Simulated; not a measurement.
# SnLi8O6, r2SCAN: a self-consistent calculation at fixed positions

Program: an electronic-structure code (development build), plane waves with its own PAW datasets. The cell is a slab in vacuum. It was generated, and needn't be a real material.

## Input

Lengths are in Å, energies in eV and positions fractional. Keys for the starting density, mixing and convergence are left out.

```yaml
crystal:
  lattice:
    - [5.368167, 0.0, 0.0]
    - [-2.580414, 5.272307, 0.0]
    - [0.0, 0.0, 17.111769]
  atoms:
    - { symbol: Sn, position: [0.205198, 0.766412, 0.19755] }
    - { symbol: Li, position: [0.188445, 0.294032, 0.040431] }
    - { symbol: Li, position: [0.577268, 0.194752, 0.130499] }
    - { symbol: Li, position: [0.038442, 0.105472, 0.213076] }
    - { symbol: Li, position: [0.960308, 0.594853, 0.074329] }
    - { symbol: Li, position: [0.831341, 0.370237, 0.239115] }
    - { symbol: Li, position: [0.425401, 0.510431, 0.163409] }
    - { symbol: Li, position: [0.350514, 0.976271, 0.009971] }
    - { symbol: Li, position: [0.754524, 0.905711, 0.111607] }
    - { symbol: O, position: [0.80278, 0.175361, 0.015685] }
    - { symbol: O, position: [0.612412, 0.98072, 0.211966] }
    - { symbol: O, position: [0.259663, 0.103399, 0.135025] }
    - { symbol: O, position: [0.335979, 0.64127, 0.085597] }
    - { symbol: O, position: [0.820146, 0.562574, 0.168496] }
    - { symbol: O, position: [0.23279, 0.474666, 0.247791] }
kpoints:
  mp_grid: { grid: [4, 4, 1], shift: [0.0, 0.0, 0.0] }
magnetization:
  spin_polarized: false
scf:
  occupations: { method: fermi_dirac }
  lower_state_search: "off"
hamiltonian:
  pseudopotentials: { kind: paw }
  xc: r2scan
basis:
  ecutwfc: 500
```

## Result

- Free energy: -11096.7535 eV per cell, -739.7836 eV per atom (its zero depends on the PAW datasets)
- Energy extrapolated to zero smearing: -11096.7468 eV per cell
- Valence electrons: 74
- k-points at the start of the run: 10
- Spin: not polarised

Electrons near each atom are the smooth valence density's integral over a sphere (radii in Å: Sn 1.40, Li 1.40, O 0.95). The spheres may overlap, only waves up to 11 Å⁻¹ are summed, and the values aren't ionic charges.

| Atom | Electrons |
|---|---|
| Sn 1 | 12.84 |
| Li 2 | 3.26 |
| Li 3 | 4.89 |
| Li 4 | 3.63 |
| Li 5 | 3.78 |
| Li 6 | 4.13 |
| Li 7 | 4.86 |
| Li 8 | 2.52 |
| Li 9 | 3.08 |
| O 10 | 5.53 |
| O 11 | 5.72 |
| O 12 | 5.77 |
| O 13 | 5.71 |
| O 14 | 5.83 |
| O 15 | 5.72 |

Long-wave Fourier components of the smooth valence density, as the integral over the cell of the density times exp(-iG·r), in electrons:

| h k l | d, Å | Re | Im |
|---|---|---|---|
| 0 0 1 | 17.112 | 38.9 | -52.6 |
| 0 0 2 | 8.556 | -15.8 | -41.2 |
| 0 0 3 | 5.704 | -22.0 | 1.70 |
| 0 1 0 | 5.272 | -0.35 | 4.18 |
| 0 1 1 | 5.039 | 10.0 | 2.26 |
| 0 1 -1 | 5.039 | -4.87 | -3.28 |
| 1 0 0 | 4.822 | 1.24 | -11.6 |
| 1 -1 0 | 4.746 | -16.4 | 5.42 |
| 1 0 1 | 4.641 | -11.1 | -4.47 |
| 1 0 -1 | 4.641 | 11.0 | -2.84 |
| 1 -1 1 | 4.573 | -6.10 | 13.3 |
| 1 -1 -1 | 4.573 | -9.55 | -8.87 |
| 0 1 2 | 4.489 | 10.8 | -9.33 |
| 0 1 -2 | 4.489 | -1.84 | -8.97 |

This state isn't known to be the ground state.
